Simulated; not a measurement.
# Y2O4Cu2, PBE +U: a self-consistent calculation at fixed positions

Program: an electronic-structure code (development build), plane waves with its own PAW datasets. The cell is strained, with displaced atoms. It was generated, and needn't be a real material.

## Input

Lengths are in Å, energies in eV and positions fractional. Keys for the starting density, mixing and convergence are left out.

```yaml
crystal:
  lattice:
    - [1.674073, 3.024125, 0.069964]
    - [-1.717115, 3.048976, -0.02132]
    - [0.29415, 0.090499, 11.246678]
  atoms:
    - { symbol: "Y", position: [0.028091, 0.989477, 0.006443] }
    - { symbol: "Y", position: [0.993, 0.01073, 0.504875] }
    - { symbol: O, position: [0.303028, 0.337949, 0.084212] }
    - { symbol: O, position: [0.704937, 0.654323, 0.59032] }
    - { symbol: O, position: [0.330167, 0.343813, 0.401855] }
    - { symbol: O, position: [0.668537, 0.610799, 0.906723] }
    - { symbol: Cu, position: [0.32826, 0.35553, 0.241146] }
    - { symbol: Cu, position: [0.675037, 0.652759, 0.728915] }
kpoints:
  mp_grid: { grid: [6, 6, 2], shift: [0.5, 0.0, 0.0] }
magnetization:
  spin_polarized: true
scf:
  occupations: { method: methfessel_paxton, width: 0.1797 }
hamiltonian:
  pseudopotentials: { kind: paw }
  xc: pbe
  hubbard:
    projectors: all-electron-ortho-atomic
    sites: [{ species: Cu, l: d, u: 2.43, j: 0.41 }]
basis:
  ecutwfc: 420
```

## Result

- Free energy: -23224.1096 eV per cell, -2903.0137 eV per atom (its zero depends on the PAW datasets)
- Energy extrapolated to zero smearing: -23224.1096 eV per cell
- Valence electrons: 84
- k-points at the start of the run: 36
- Spin: collinear, with every site's spin moment under 0.01 μB

Electrons near each atom are the smooth valence density's integral over a sphere (radii in Å: Y 1.40, O 0.95, Cu 1.40). The spheres may overlap, only waves up to 11 Å⁻¹ are summed, and the values aren't ionic charges.

| Atom | Electrons |
|---|---|
| Y 1 | 9.29 |
| Y 2 | 9.18 |
| O 3 | 5.85 |
| O 4 | 6.03 |
| O 5 | 5.75 |
| O 6 | 5.72 |
| Cu 7 | 19.20 |
| Cu 8 | 19.68 |

Long-wave Fourier components of the smooth valence density, as the integral over the cell of the density times exp(-iG·r), in electrons:

| h k l | d, Å | Re | Im |
|---|---|---|---|
| 0 0 1 | 11.233 | -1.16 | -0.19 |
| 0 0 2 | 5.617 | -7.98 | -7.09 |
| 0 0 3 | 3.744 | 4.53 | 0.90 |
| 1 1 0 | 3.036 | -10.8 | -0.67 |
| 0 1 0 | 2.977 | -17.7 | -0.56 |
| 1 1 1 | 2.943 | 35.6 | 0.70 |
| 1 0 0 | 2.939 | -10.1 | -0.50 |
| 1 1 -1 | 2.919 | -32.4 | 1.26 |
| 0 1 -1 | 2.906 | 30.3 | -2.47 |
| 1 0 1 | 2.882 | -33.8 | -3.96 |
| 0 1 1 | 2.851 | -30.2 | -2.50 |
| 0 0 4 | 2.808 | 24.4 | 7.70 |
| 1 0 -1 | 2.807 | 33.6 | -4.62 |
| 1 1 2 | 2.690 | 16.0 | 2.30 |

This state isn't known to be the ground state.
